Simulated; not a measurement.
# La2GeMgZn6, PBEsol: a self-consistent calculation at fixed positions

Program: an electronic-structure code (development build), plane waves with its own PAW datasets. The cell is a known structure type with other elements put in, at an estimated volume. It was generated, and needn't be a real material.

## Input

Lengths are in Å, energies in eV and positions fractional. Keys for the starting density, mixing and convergence are left out.

```yaml
crystal:
  lattice:
    - [2.999818, 1.731944, 4.83581]
    - [-2.999818, 1.731944, 4.83581]
    - [0.0, -3.463888, 4.83581]
  atoms:
    - { symbol: La, position: [0.752, 0.752, 0.752] }
    - { symbol: Ge, position: [0.503, 0.503, 0.503] }
    - { symbol: Mg, position: [0.0, 0.0, 0.0] }
    - { symbol: Zn, position: [0.69, 0.255, 0.789] }
    - { symbol: Zn, position: [0.789, 0.69, 0.255] }
    - { symbol: Zn, position: [0.255, 0.789, 0.69] }
    - { symbol: Zn, position: [0.208, 0.324, 0.735] }
    - { symbol: Zn, position: [0.735, 0.208, 0.324] }
    - { symbol: Zn, position: [0.324, 0.735, 0.208] }
    - { symbol: La, position: [0.248, 0.248, 0.248] }
kpoints:
  mp_grid: { grid: [4, 4, 4], shift: [0.0, 0.0, 0.0] }
magnetization:
  spin_polarized: false
scf:
  occupations: { method: gaussian, width: 0.0317 }
  lower_state_search: "off"
hamiltonian:
  pseudopotentials: { kind: paw }
  xc: pbesol
basis:
  ecutwfc: 420
```

## Result

- Free energy: -38163.0810 eV per cell, -3816.3081 eV per atom (its zero depends on the PAW datasets)
- Energy extrapolated to zero smearing: -38163.0801 eV per cell
- Valence electrons: 118
- k-points at the start of the run: 14
- Spin: not polarised

Electrons near each atom are the smooth valence density's integral over a sphere (radii in Å: La 1.40, Ge 1.40, Mg 1.40, Zn 1.40). The spheres may overlap, only waves up to 11 Å⁻¹ are summed, and the values aren't ionic charges.

| Atom | Electrons |
|---|---|
| La 1 | 8.56 |
| Ge 2 | 15.20 |
| Mg 3 | 10.10 |
| Zn 4 | 12.03 |
| Zn 5 | 12.03 |
| Zn 6 | 12.03 |
| Zn 7 | 12.00 |
| Zn 8 | 12.00 |
| Zn 9 | 12.00 |
| La 10 | 8.53 |

Long-wave Fourier components of the smooth valence density, as its integral over the cell times exp(-iG·r), in electrons:

| h k l | d, Å | Re | Im |
|---|---|---|---|
| 0 0 1 | 4.892 | -7.63 | 0.61 |
| 0 1 0 | 4.892 | -7.63 | 0.61 |
| 1 0 0 | 4.892 | -7.63 | 0.61 |
| 1 1 1 | 4.836 | -10.2 | 0.69 |
| 1 1 0 | 4.224 | 24.4 | 0.78 |
| 0 1 1 | 4.224 | 24.4 | 0.78 |
| 1 0 1 | 4.224 | 24.4 | 0.78 |
| 0 1 -1 | 3.000 | 6.51 | 1.47 |
| 1 0 -1 | 3.000 | 6.51 | -1.47 |
| 1 -1 0 | 3.000 | 6.51 | 1.47 |
| 1 1 2 | 2.974 | 10.3 | 0.33 |
| 1 2 1 | 2.974 | 10.3 | 0.33 |
| 2 1 1 | 2.974 | 10.3 | 0.33 |
| 1 1 -1 | 2.557 | -0.19 | -1.13 |

This state isn't known to be the ground state.
